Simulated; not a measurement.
# In5CoHoCd3Ru3As3, PBE +U: a self-consistent calculation at fixed positions

Program: an electronic-structure code (development build), plane waves with its own PAW datasets. The cell is a stack of two films. It was generated, and needn't be a real material.

## Input

Lengths are in Å, energies in eV and positions fractional. Keys for the starting density, mixing and convergence are left out.

```yaml
crystal:
  lattice:
    - [7.155353, -0.075433, 0.028299]
    - [0.044127, -4.228808, -0.017563]
    - [0.044326, 0.047027, 11.194963]
  atoms:
    - { symbol: In, position: [0.251015, 0.01321, 0.351684] }
    - { symbol: In, position: [0.268882, 0.484697, 0.121706] }
    - { symbol: In, position: [0.656292, 0.027536, 0.343279] }
    - { symbol: In, position: [0.635336, 0.554533, 0.123734] }
    - { symbol: Co, position: [0.454098, 0.578084, 0.350116] }
    - { symbol: In, position: [0.993763, 0.033158, 0.111197] }
    - { symbol: Ho, position: [0.960027, 0.515708, 0.338104] }
    - { symbol: Cd, position: [0.25515, 0.577821, 0.907263] }
    - { symbol: Cd, position: [0.378453, 0.500685, 0.625125] }
    - { symbol: Cd, position: [0.897209, 0.512962, 0.699318] }
    - { symbol: Ru, position: [0.928305, 0.021298, 0.89569] }
    - { symbol: Ru, position: [0.576873, 0.010674, 0.778768] }
    - { symbol: Ru, position: [0.06163, 0.037385, 0.567689] }
    - { symbol: As, position: [0.62773, 0.522345, 0.891227] }
    - { symbol: As, position: [0.15882, 0.042016, 0.746295] }
    - { symbol: As, position: [0.645656, 0.050782, 0.56501] }
kpoints:
  mp_grid: { grid: [3, 4, 2], shift: [0.5, 0.0, 0.0] }
magnetization:
  spin_polarized: false
scf:
  occupations: { method: fermi_dirac, width: 0.0987 }
hamiltonian:
  pseudopotentials: { kind: paw }
  xc: pbe
  hubbard:
    projectors: all-electron-ortho-atomic
    sites:
      - { species: Co, l: d, u_eff: 3.59 }
      - { species: Ho, l: f, u_eff: 2.23 }
basis:
  ecutwfc: 420
```

## Result

- Free energy: -101389.6935 eV per cell, -6336.8558 eV per atom (its zero depends on the PAW datasets)
- Energy extrapolated to zero smearing: -101389.4463 eV per cell
- Valence electrons: 256
- k-points at the start of the run: 14
- Spin: not polarised

Electrons near each atom are the smooth valence density's integral over a sphere (radii in Å: In 1.40, Co 1.39, Ho 1.40, Cd 1.40, Ru 1.40, As 1.40). The spheres may overlap, only waves up to 11 Å⁻¹ are summed, and the values aren't ionic charges.

| Atom | Electrons |
|---|---|
| In 1 | 11.70 |
| In 2 | 11.70 |
| In 3 | 11.75 |
| In 4 | 11.51 |
| Co 5 | 16.76 |
| In 6 | 11.64 |
| Ho 7 | 18.98 |
| Cd 8 | 18.89 |
| Cd 9 | 18.68 |
| Cd 10 | 18.76 |
| Ru 11 | 15.11 |
| Ru 12 | 15.10 |
| Ru 13 | 15.26 |
| As 14 | 14.18 |
| As 15 | 14.65 |
| As 16 | 14.05 |

Eigenvalues of the Hubbard occupation matrices (for one spin):

- Co 5 3d: 0.72 0.78 0.84 0.88 0.90
- Ho 7 4f: 0.02 0.36 0.98 0.98 0.99 0.99 1.00

Long-wave Fourier components of the smooth valence density, as its integral over the cell times exp(-iG·r), in electrons:

| h k l | d, Å | Re | Im |
|---|---|---|---|
| 0 0 1 | 11.194 | -12.4 | 26.8 |
| 1 0 0 | 7.154 | 3.17 | -7.36 |
| 1 0 1 | 6.050 | 4.44 | 3.59 |
| 1 0 -1 | 6.006 | 6.68 | -4.88 |
| 0 0 2 | 5.597 | -26.6 | 17.6 |
| 1 0 2 | 4.426 | -5.47 | -11.7 |
| 1 0 -2 | 4.391 | 0.84 | 3.52 |
| 0 1 0 | 4.228 | -18.1 | 4.74 |
| 0 1 -1 | 3.966 | -21.1 | -5.59 |
| 0 1 1 | 3.944 | -8.58 | 21.9 |
| 0 0 3 | 3.732 | 28.2 | 7.08 |
| 1 1 0 | 3.674 | 28.7 | 2.31 |
| 1 -1 0 | 3.607 | 19.2 | 23.4 |
| 2 0 0 | 3.577 | 15.2 | -9.06 |

This state isn't known to be the ground state.
